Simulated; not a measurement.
# Li4Cu4O8, PBE +U: a self-consistent calculation at fixed positions

Program: an electronic-structure code (development build), plane waves with its own PAW datasets. The cell is a known structure type with other elements put in, at an estimated volume. It was generated, and needn't be a real material.

## Input

Lengths are in Å, energies in eV and positions fractional. Keys for the starting density, mixing and convergence are left out.

```yaml
crystal:
  lattice:
    - [4.59484662, 2.81754073, 0.0]
    - [4.59484662, -2.81754073, 0.0]
    - [0.0, 0.0, 5.77305572]
  atoms:
    - { symbol: Li, position: [0.25, 0.0, 0.083] }
    - { symbol: Li, position: [0.75, 0.5, 0.083] }
    - { symbol: Li, position: [0.25, 0.5, 0.917] }
    - { symbol: Li, position: [0.75, 0.0, 0.917] }
    - { symbol: Cu, position: [0.25, 0.0, 0.631] }
    - { symbol: Cu, position: [0.75, 0.5, 0.631] }
    - { symbol: Cu, position: [0.25, 0.5, 0.369] }
    - { symbol: Cu, position: [0.75, 0.0, 0.369] }
    - { symbol: O, position: [0.0, 0.75, 0.141] }
    - { symbol: O, position: [0.5, 0.25, 0.141] }
    - { symbol: O, position: [0.0, 0.25, 0.859] }
    - { symbol: O, position: [0.5, 0.75, 0.859] }
    - { symbol: O, position: [0.0, 0.75, 0.612] }
    - { symbol: O, position: [0.5, 0.25, 0.612] }
    - { symbol: O, position: [0.0, 0.25, 0.388] }
    - { symbol: O, position: [0.5, 0.75, 0.388] }
kpoints:
  mp_grid: { grid: [4, 4, 3], shift: [0.5, 0.5, 0.0] }
magnetization:
  spin_polarized: true
scf:
  occupations: { method: fermi_dirac, width: 0.1376 }
hamiltonian:
  pseudopotentials: { kind: paw }
  xc: pbe
  hubbard:
    projectors: all-electron-ortho-atomic
    sites: [{ species: Cu, l: d, u_eff: 3.83 }]
basis:
  ecutwfc: 420
```

## Result

- Free energy: -31851.0136 eV per cell, -1990.6883 eV per atom (its zero depends on the PAW datasets)
- Energy extrapolated to zero smearing: -31850.7810 eV per cell
- Valence electrons: 136
- k-points at the start of the run: 12
- Spin: collinear
- Total spin moment of the cell: about 3.9 μB

Electrons near each atom are the smooth valence density's integral over a sphere (radii in Å: Li 1.40, Cu 1.40, O 0.95). The spheres may overlap, only waves up to 11 Å⁻¹ are summed, and the values aren't ionic charges. The spin moments are the program's own, from other spheres that don't overlap.

| Atom | Electrons | Spin moment, μB |
|---|---|---|
| Li 1 | 3.51 | 0.00 |
| Li 2 | 3.51 | 0.00 |
| Li 3 | 3.51 | 0.00 |
| Li 4 | 3.51 | 0.00 |
| Cu 5 | 19.12 | 0.50 |
| Cu 6 | 19.12 | 0.50 |
| Cu 7 | 19.12 | 0.50 |
| Cu 8 | 19.12 | 0.50 |
| O 9 | 5.64 | 0.12 |
| O 10 | 5.64 | 0.12 |
| O 11 | 5.64 | 0.12 |
| O 12 | 5.64 | 0.12 |
| O 13 | 5.54 | 0.31 |
| O 14 | 5.54 | 0.31 |
| O 15 | 5.54 | 0.31 |
| O 16 | 5.54 | 0.31 |

Long-wave Fourier components of the smooth valence density, as its integral over the cell times exp(-iG·r), in electrons:

| h k l | d, Å | Re | Im |
|---|---|---|---|
| 0 0 1 | 5.773 | -41.3 | 0.00 |
| 1 1 1 | 3.595 | 43.9 | 0.00 |
| 1 1 -1 | 3.595 | -43.9 | 0.00 |
| 0 0 2 | 2.886 | -1.21 | 0.00 |
| 1 -1 1 | 2.532 | 33.4 | 0.00 |
| 1 -1 -1 | 2.532 | -33.4 | 0.00 |
| 1 1 2 | 2.444 | -27.9 | 0.00 |
| 1 1 -2 | 2.444 | 27.9 | 0.00 |
| 0 2 0 | 2.402 | 28.4 | 0.00 |
| 2 0 0 | 2.402 | -28.4 | 0.00 |
| 2 2 0 | 2.297 | -84.5 | 0.00 |
| 0 2 1 | 2.218 | -26.2 | 0.00 |
| 0 2 -1 | 2.218 | -26.2 | 0.00 |
| 2 0 1 | 2.218 | 26.2 | 0.00 |

This state isn't known to be the ground state.
